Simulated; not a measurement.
# Pt4In2Sr4, HSE06: a self-consistent calculation at fixed positions

Program: an electronic-structure code (development build), plane waves with its own PAW datasets. The cell matches entry 7222640 of the Crystallography Open Database, at 1.000 times its volume per atom.

## Input

Lengths are in Å, energies in eV and positions fractional. Keys for the starting density, mixing and convergence are left out.

```yaml
crystal:
  lattice:
    - [5.134008, 2.995005, 0.0]
    - [5.134008, -2.995005, 0.0]
    - [1.891763, 0.0, -8.084633]
  atoms:
    - { symbol: Pt, position: [0.27382, 0.99836, 0.99744] }
    - { symbol: Pt, position: [0.00164, 0.72618, 0.50256] }
    - { symbol: Pt, position: [0.72618, 0.00164, 0.00256] }
    - { symbol: Pt, position: [0.99836, 0.27382, 0.49744] }
    - { symbol: In, position: [0.1312, 0.8688, 0.75] }
    - { symbol: In, position: [0.8688, 0.1312, 0.25] }
    - { symbol: Sr, position: [0.49302, 0.21062, 0.64778] }
    - { symbol: Sr, position: [0.78938, 0.50698, 0.85222] }
    - { symbol: Sr, position: [0.50698, 0.78938, 0.35222] }
    - { symbol: Sr, position: [0.21062, 0.49302, 0.14778] }
kpoints:
  mp_grid: { grid: [2, 2, 1], shift: [0, 0, 0] }
magnetization:
  spin_polarized: false
scf:
  occupations: { method: fermi_dirac }
hamiltonian:
  pseudopotentials: { kind: paw }
  xc: hse06
basis:
  ecutwfc: 420
```

## Result

The hybrid ran on the mesh above. Its free energy and density were then corrected to a 4×4×3 mesh, by adding the change that a PBE run showed between the two meshes.

- Free energy: -75500.1608 eV per cell, -7550.0161 eV per atom (its zero depends on the PAW datasets)
- Valence electrons: 138
- k-points at the start of the run: 3
- Spin: not polarised

Electrons near each atom are the smooth valence density's integral over a sphere (radii in Å: Pt 1.40, In 1.40, Sr 1.40). The spheres may overlap, only waves up to 11 Å⁻¹ are summed, and the values aren't ionic charges.

| Atom | Electrons |
|---|---|
| Pt 1 | 17.02 |
| Pt 2 | 17.02 |
| Pt 3 | 17.02 |
| Pt 4 | 17.02 |
| In 5 | 11.60 |
| In 6 | 11.60 |
| Sr 7 | 8.06 |
| Sr 8 | 8.06 |
| Sr 9 | 8.06 |
| Sr 10 | 8.06 |

Long-wave Fourier components of the smooth valence density, as its integral over the cell times exp(-iG·r), in electrons:

| h k l | d, Å | Re | Im |
|---|---|---|---|
| 0 1 0 | 5.138 | 29.2 | 0.00 |
| 1 0 0 | 5.138 | 29.2 | 0.00 |
| 1 1 0 | 4.999 | 4.24 | 0.00 |
| 0 1 1 | 4.587 | 18.0 | 0.00 |
| 1 0 1 | 4.587 | -18.0 | 0.00 |
| 0 1 -1 | 4.123 | 27.4 | 0.00 |
| 1 0 -1 | 4.123 | -27.4 | 0.00 |
| 0 0 2 | 4.042 | 28.5 | 0.00 |
| 1 1 2 | 3.565 | -0.51 | 0.00 |
| 0 1 2 | 3.375 | 1.95 | 0.00 |
| 1 0 2 | 3.375 | 1.95 | 0.00 |
| 0 1 -2 | 3.010 | 18.7 | 0.00 |
| 1 0 -2 | 3.010 | 18.7 | 0.00 |
| 1 -1 0 | 2.995 | -11.9 | 0.00 |

This state isn't known to be the ground state.
